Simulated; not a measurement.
# Ir2Ga2, PBE: a self-consistent calculation at fixed positions

Program: an electronic-structure code (development build), plane waves with its own PAW datasets. The cell matches entry 1523837 of the Crystallography Open Database, at 0.977 times its volume per atom.

## Input

Lengths are in Å, energies in eV and positions fractional. Keys for the starting density, mixing and convergence are left out.

```yaml
crystal:
  lattice:
    - [2.98027396, 2.98027396, 0.0]
    - [2.98027396, -2.98027396, 0.0]
    - [0.0, 0.0, 2.98027396]
  atoms:
    - { symbol: Ir, position: [0.0, 0.5, 0.5], spin: 1, spin_axis: [0.19956, 0.4731, -0.85811] }
    - { symbol: Ir, position: [0.5, 0.0, 0.5], spin: 1, spin_axis: [-0.18954, 0.53927, 0.82053] }
    - { symbol: Ga, position: [0.0, 0.0, 0.0] }
    - { symbol: Ga, position: [0.5, 0.5, 0.0] }
kpoints:
  mp_grid: { grid: [4, 4, 6], shift: [0.0, 0.0, 0.0] }
magnetization:
  noncollinear: true
  spin_orbit: false
scf:
  occupations: { method: fermi_dirac }
hamiltonian:
  pseudopotentials: { kind: paw }
  xc: pbe
basis:
  ecutwfc: 420
```

## Result

- Free energy: -31437.8521 eV per cell, -7859.4630 eV per atom (its zero depends on the PAW datasets)
- Energy extrapolated to zero smearing: -31437.8255 eV per cell
- Valence electrons: 60
- k-points at the start of the run: 24
- Spin: spinor wavefunctions, with every site's spin moment under 0.01 μB

Electrons near each atom are the smooth valence density's integral over a sphere (radii in Å: Ir 1.40, Ga 1.40). The spheres may overlap, only waves up to 11 Å⁻¹ are summed, and the values aren't ionic charges.

| Atom | Electrons |
|---|---|
| Ir 1 | 16.32 |
| Ir 2 | 16.32 |
| Ga 3 | 12.74 |
| Ga 4 | 12.74 |

Long-wave Fourier components of the smooth valence density, as its integral over the cell times exp(-iG·r), in electrons:

| h k l | d, Å | Re | Im |
|---|---|---|---|
| 0 0 1 | 2.980 | -1.74 | 0.00 |
| 1 1 0 | 2.980 | -1.73 | 0.00 |
| 1 -1 0 | 2.980 | -1.73 | 0.00 |
| 0 2 0 | 2.107 | 26.8 | 0.00 |
| 1 1 1 | 2.107 | 26.9 | 0.00 |
| 1 1 -1 | 2.107 | 26.9 | 0.00 |
| 1 -1 1 | 2.107 | 26.9 | 0.00 |
| 1 -1 -1 | 2.107 | 26.9 | 0.00 |
| 2 0 0 | 2.107 | 26.8 | 0.00 |
| 0 2 1 | 1.721 | 3.90 | 0.00 |
| 0 2 -1 | 1.721 | 3.90 | 0.00 |
| 2 0 1 | 1.721 | 3.90 | 0.00 |
| 2 0 -1 | 1.721 | 3.90 | 0.00 |
| 0 0 2 | 1.490 | 16.3 | 0.00 |

This state isn't known to be the ground state.
